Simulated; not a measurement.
# NaBeH3, r2SCAN: a self-consistent calculation at fixed positions

Program: an electronic-structure code (development build), plane waves with its own PAW datasets. The cell is strained, with displaced atoms. It was generated, and needn't be a real material.

## Input

Lengths are in Å, energies in eV and positions fractional. Keys for the starting density, mixing and convergence are left out.

```yaml
crystal:
  lattice:
    - [3.320001, -0.002577, 0.004197]
    - [-0.002577, 3.289284, -0.001059]
    - [0.004197, -0.001059, 3.307983]
  atoms:
    - { symbol: Na, position: [0.489161, 0.51014, 0.500777] }
    - { symbol: Be, position: [0.997779, 0.997242, 0.97447] }
    - { symbol: H, position: [0.998323, 0.995765, 0.51581] }
    - { symbol: H, position: [0.507664, 0.013493, 0.036337] }
    - { symbol: H, position: [0.011141, 0.511881, 0.992745] }
kpoints:
  mp_grid: { grid: [5, 6, 5], shift: [0.5, 0.5, 0.5] }
magnetization:
  spin_polarized: false
scf:
  occupations: { method: fermi_dirac }
  lower_state_search: "off"
hamiltonian:
  pseudopotentials: { kind: paw }
  xc: r2scan
basis:
  ecutwfc: 500
```

## Result

- Free energy: -1630.3324 eV per cell, -326.0665 eV per atom (its zero depends on the PAW datasets)
- Energy extrapolated to zero smearing: -1630.3324 eV per cell
- Valence electrons: 14
- k-points at the start of the run: 75
- Spin: not polarised

Electrons near each atom are the smooth valence density's integral over a sphere (radii in Å: Na 1.40, Be 1.31, H 0.66). The spheres may overlap, only waves up to 11 Å⁻¹ are summed, and the values aren't ionic charges.

| Atom | Electrons |
|---|---|
| Na 1 | 8.44 |
| Be 2 | 2.16 |
| H 3 | 0.73 |
| H 4 | 0.71 |
| H 5 | 0.72 |

Long-wave Fourier components of the smooth valence density, as its integral over the cell times exp(-iG·r), in electrons:

| h k l | d, Å | Re | Im |
|---|---|---|---|
| 1 0 0 | 3.320 | -5.44 | -0.47 |
| 0 0 1 | 3.308 | -5.48 | 0.11 |
| 0 1 0 | 3.289 | -5.44 | 0.48 |
| 1 0 1 | 2.346 | 5.48 | 0.67 |
| 1 0 -1 | 2.340 | 5.44 | 0.12 |
| 1 -1 0 | 2.338 | 5.41 | 0.74 |
| 1 1 0 | 2.335 | 5.47 | 0.25 |
| 0 1 -1 | 2.333 | 5.43 | -0.32 |
| 0 1 1 | 2.332 | 5.39 | -0.43 |
| 1 -1 1 | 1.911 | -6.51 | -0.51 |
| 1 1 1 | 1.909 | -6.52 | 0.29 |
| 1 -1 -1 | 1.907 | -6.49 | -0.88 |
| 1 1 -1 | 1.906 | -6.52 | -0.08 |
| 2 0 0 | 1.660 | 5.51 | 0.53 |

This state isn't known to be the ground state.
